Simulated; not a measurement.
# Y2, a composed functional: a self-consistent calculation at fixed positions

Program: an electronic-structure code (development build), plane waves with its own PAW datasets. The cell is a known structure type with other elements put in, then strained and with its atoms displaced. It was generated, and needn't be a real material.

## Input

Lengths are in Å, energies in eV and positions fractional. Keys for the starting density, mixing and convergence are left out.

```yaml
crystal:
  lattice:
    - [3.612455, 0.018804, 0.073444]
    - [-1.789943, 3.012957, -0.016864]
    - [0.115921, 0.036192, 5.739369]
  atoms:
    - { symbol: "Y", position: [0.287777, 0.669839, 0.244577] }
    - { symbol: "Y", position: [0.614246, 0.27758, 0.761497] }
kpoints:
  mp_grid: { grid: [4, 4, 2], shift: [0, 0, 0] }
magnetization:
  spin_polarized: false
scf:
  occupations: { method: fermi_dirac, width: 0.084 }
hamiltonian:
  pseudopotentials: { kind: paw }
  xc:
    exchange: pbe
    correlation: pbe
    exx: { coeff: 0.207, omega: 0.212 }
basis:
  ecutwfc: 420
```

## Result

The hybrid ran on the mesh above. Its free energy and density were then corrected to a 6×6×3 mesh, by adding the change that a PBE run showed between the two meshes.

- Free energy: -7701.1996 eV per cell, -3850.5998 eV per atom (its zero depends on the PAW datasets)
- Valence electrons: 22
- k-points at the start of the run: 20
- Spin: not polarised

Electrons near each atom are the smooth valence density's integral over a sphere (radii in Å: Y 1.40). The spheres may overlap, only waves up to 11 Å⁻¹ are summed, and the values aren't ionic charges.

| Atom | Electrons |
|---|---|
| Y 1 | 8.84 |
| Y 2 | 8.84 |

Long-wave Fourier components of the smooth valence density, as its integral over the cell times exp(-iG·r), in electrons:

| h k l | d, Å | Re | Im |
|---|---|---|---|
| 0 0 1 | 5.736 | 0.94 | -0.02 |
| 1 0 0 | 3.113 | -5.30 | -1.68 |
| 1 -1 0 | 3.086 | -6.65 | -0.95 |
| 0 1 0 | 3.022 | -3.43 | -0.57 |
| 0 0 2 | 2.868 | -9.67 | 0.37 |
| 1 0 1 | 2.785 | -7.97 | -2.37 |
| 1 -1 1 | 2.750 | 6.80 | 0.84 |
| 1 0 -1 | 2.690 | 7.10 | 2.41 |
| 0 1 1 | 2.688 | 8.25 | 1.22 |
| 1 -1 -1 | 2.686 | -7.19 | -1.17 |
| 0 1 -1 | 2.660 | -8.44 | -1.57 |
| 1 0 2 | 2.154 | 2.84 | 0.79 |
| 1 -1 2 | 2.131 | 4.70 | 0.49 |
| 0 1 2 | 2.093 | 2.72 | 0.35 |

This state isn't known to be the ground state.
